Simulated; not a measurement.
# YIr, r2SCAN: a self-consistent calculation at fixed positions

Program: an electronic-structure code (development build), plane waves with its own PAW datasets. The cell is a known structure type with other elements put in, at an estimated volume. It was generated, and needn't be a real material.

## Input

Lengths are in Å, energies in eV and positions fractional. Keys for the starting density, mixing and convergence are left out.

```yaml
crystal:
  lattice:
    - [3.47054344, 0.0, 0.0]
    - [0.0, 3.47054344, 0.0]
    - [0.0, 0.0, 3.47054344]
  atoms:
    - { symbol: "Y", position: [0.0, 0.0, 0.0] }
    - { symbol: Ir, position: [0.5, 0.5, 0.5] }
kpoints:
  mp_grid: { grid: [5, 5, 5], shift: [0.0, 0.0, 0.0] }
magnetization:
  spin_polarized: false
scf:
  occupations: { method: gaussian, width: 0.0152 }
  lower_state_search: "off"
hamiltonian:
  pseudopotentials: { kind: paw }
  xc: r2scan
basis:
  ecutwfc: 500
```

## Result

- Free energy: -15810.3358 eV per cell, -7905.1679 eV per atom (its zero depends on the PAW datasets)
- Energy extrapolated to zero smearing: -15810.3358 eV per cell
- Valence electrons: 28
- k-points at the start of the run: 10
- Spin: not polarised

Electrons near each atom are the smooth valence density's integral over a sphere (radii in Å: Y 1.40, Ir 1.40). The spheres may overlap, only waves up to 11 Å⁻¹ are summed, and the values aren't ionic charges.

| Atom | Electrons |
|---|---|
| Y 1 | 8.94 |
| Ir 2 | 15.92 |

Long-wave Fourier components of the smooth valence density, as its integral over the cell times exp(-iG·r), in electrons:

| h k l | d, Å | Re | Im |
|---|---|---|---|
| 0 0 1 | 3.470 | -5.29 | 0.00 |
| 0 1 0 | 3.470 | -5.29 | 0.00 |
| 1 0 0 | 3.470 | -5.29 | 0.00 |
| 0 1 1 | 2.454 | 11.9 | 0.00 |
| 0 1 -1 | 2.454 | 11.9 | 0.00 |
| 1 0 1 | 2.454 | 11.9 | 0.00 |
| 1 0 -1 | 2.454 | 11.9 | 0.00 |
| 1 1 0 | 2.454 | 11.9 | 0.00 |
| 1 -1 0 | 2.454 | 11.9 | 0.00 |
| 1 1 1 | 2.004 | -2.74 | 0.00 |
| 1 1 -1 | 2.004 | -2.74 | 0.00 |
| 1 -1 1 | 2.004 | -2.74 | 0.00 |
| 1 -1 -1 | 2.004 | -2.74 | 0.00 |
| 0 0 2 | 1.735 | 6.20 | 0.00 |

This state isn't known to be the ground state.
